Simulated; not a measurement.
# O2, a composed functional: a self-consistent calculation at fixed positions

Program: an electronic-structure code (development build), plane waves with its own PAW datasets. The system is an isolated atom, molecule or cluster in a periodic box.

## Input

Lengths are in Å, energies in eV and positions fractional. Keys for the starting density, mixing and convergence are left out.

```yaml
crystal:
  lattice:
    - [10.495115, 0.0, 0.0]
    - [0.0, 10.680107, 0.0]
    - [0.0, 0.0, 11.854036]
  atoms:
    - { symbol: O, position: [0.052382, 0.569015, 0.792095] }
    - { symbol: O, position: [0.064931, 0.555079, 0.926329] }
kpoints:
  mp_grid: { grid: [1, 1, 1], shift: [0.0, 0.0, 0.0] }
magnetization:
  spin_polarized: false
scf:
  occupations: { method: fermi_dirac }
  lower_state_search: "off"
hamiltonian:
  pseudopotentials: { kind: paw }
  xc: { exchange: { rpbe: 0.46, slater: 0.54 }, correlation: lyp }
basis:
  ecutwfc: 420
```

## Result

- Free energy: -1107.6082 eV per cell, -553.8041 eV per atom (its zero depends on the PAW datasets)
- Energy extrapolated to zero smearing: -1107.4696 eV per cell
- Valence electrons: 12
- k-points at the start of the run: 1
- Spin: not polarised

Electrons near each atom are the smooth valence density's integral over a sphere (radii in Å: O 0.95). The spheres may overlap, only waves up to 11 Å⁻¹ are summed, and the values aren't ionic charges.

| Atom | Electrons |
|---|---|
| O 1 | 5.15 |
| O 2 | 5.14 |

Long-wave Fourier components of the smooth valence density, as its integral over the cell times exp(-iG·r), in electrons:

| h k l | d, Å | Re | Im |
|---|---|---|---|
| 0 0 1 | 11.854 | 6.77 | 8.27 |
| 0 1 0 | 10.680 | -10.7 | 4.41 |
| 1 0 0 | 10.495 | 10.8 | -4.18 |
| 0 1 1 | 7.935 | -9.28 | -5.01 |
| 0 1 -1 | 7.935 | -2.96 | 9.71 |
| 1 0 1 | 7.858 | 8.84 | 5.01 |
| 1 0 -1 | 7.858 | 3.28 | -9.99 |
| 1 1 0 | 7.486 | -8.17 | 7.73 |
| 1 -1 0 | 7.486 | -11.2 | -0.24 |
| 1 1 1 | 6.329 | -9.97 | -1.26 |
| 1 1 -1 | 6.329 | 0.72 | 9.98 |
| 1 -1 1 | 6.329 | -5.94 | -7.58 |
| 1 -1 -1 | 6.329 | -6.73 | 7.88 |
| 0 0 2 | 5.927 | -1.43 | 7.11 |

This state isn't known to be the ground state.
